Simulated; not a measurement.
# Pt4Mo2, r2SCAN: a self-consistent calculation at fixed positions

Program: an electronic-structure code (development build), plane waves with its own PAW datasets. The cell is strained, with displaced atoms. It was generated, and needn't be a real material.

## Input

Lengths are in Å, energies in eV and positions fractional. Keys for the starting density, mixing and convergence are left out.

```yaml
crystal:
  lattice:
    - [2.735403, -0.037452, 3.852875]
    - [1.403463, -4.127598, -1.912098]
    - [1.342273, 4.124262, -1.948033]
  atoms:
    - { symbol: Pt, position: [0.508347, 0.135117, 0.870915] }
    - { symbol: Pt, position: [0.002187, 0.619593, 0.354456] }
    - { symbol: Pt, position: [0.979096, 0.329155, 0.631058] }
    - { symbol: Pt, position: [0.484318, 0.847193, 0.156861] }
    - { symbol: Mo, position: [0.959625, 0.986522, 0.970654] }
    - { symbol: Mo, position: [0.496905, 0.529063, 0.525463] }
kpoints:
  mp_grid: { grid: [4, 5, 5], shift: [0.0, 0.5, 0.0] }
magnetization:
  spin_polarized: false
scf:
  occupations: { method: fermi_dirac, width: 0.0717 }
  lower_state_search: "off"
hamiltonian:
  pseudopotentials: { kind: paw }
  xc: r2scan
basis:
  ecutwfc: 500
```

## Result

- Free energy: -60081.8129 eV per cell, -10013.6355 eV per atom (its zero depends on the PAW datasets)
- Energy extrapolated to zero smearing: -60081.7849 eV per cell
- Valence electrons: 100
- k-points at the start of the run: 51
- Spin: not polarised

Electrons near each atom are the smooth valence density's integral over a sphere (radii in Å: Pt 1.40, Mo 1.40). The spheres may overlap, only waves up to 11 Å⁻¹ are summed, and the values aren't ionic charges.

| Atom | Electrons |
|---|---|
| Pt 1 | 17.58 |
| Pt 2 | 17.55 |
| Pt 3 | 17.45 |
| Pt 4 | 17.42 |
| Mo 5 | 13.12 |
| Mo 6 | 13.09 |

Long-wave Fourier components of the smooth valence density, as its integral over the cell times exp(-iG·r), in electrons:

| h k l | d, Å | Re | Im |
|---|---|---|---|
| 1 0 0 | 4.462 | -0.37 | 3.46 |
| 0 1 -1 | 4.125 | 8.13 | -2.75 |
| 0 1 0 | 3.944 | 0.47 | 0.94 |
| 0 0 1 | 3.921 | -0.69 | 1.14 |
| 1 0 -1 | 3.506 | -10.7 | 0.48 |
| 1 -1 0 | 3.482 | -15.5 | 5.55 |
| 1 1 -1 | 3.055 | 0.42 | 1.31 |
| 1 -1 1 | 3.003 | -0.10 | 2.16 |
| 1 1 0 | 2.612 | -8.05 | -2.03 |
| 1 0 1 | 2.589 | -13.4 | 1.33 |
| 0 2 -1 | 2.350 | -0.24 | 2.22 |
| 0 1 -2 | 2.336 | -0.20 | -4.75 |
| 1 -1 -1 | 2.330 | 0.24 | -5.35 |
| 1 1 -2 | 2.249 | 38.5 | 6.07 |

This state isn't known to be the ground state.
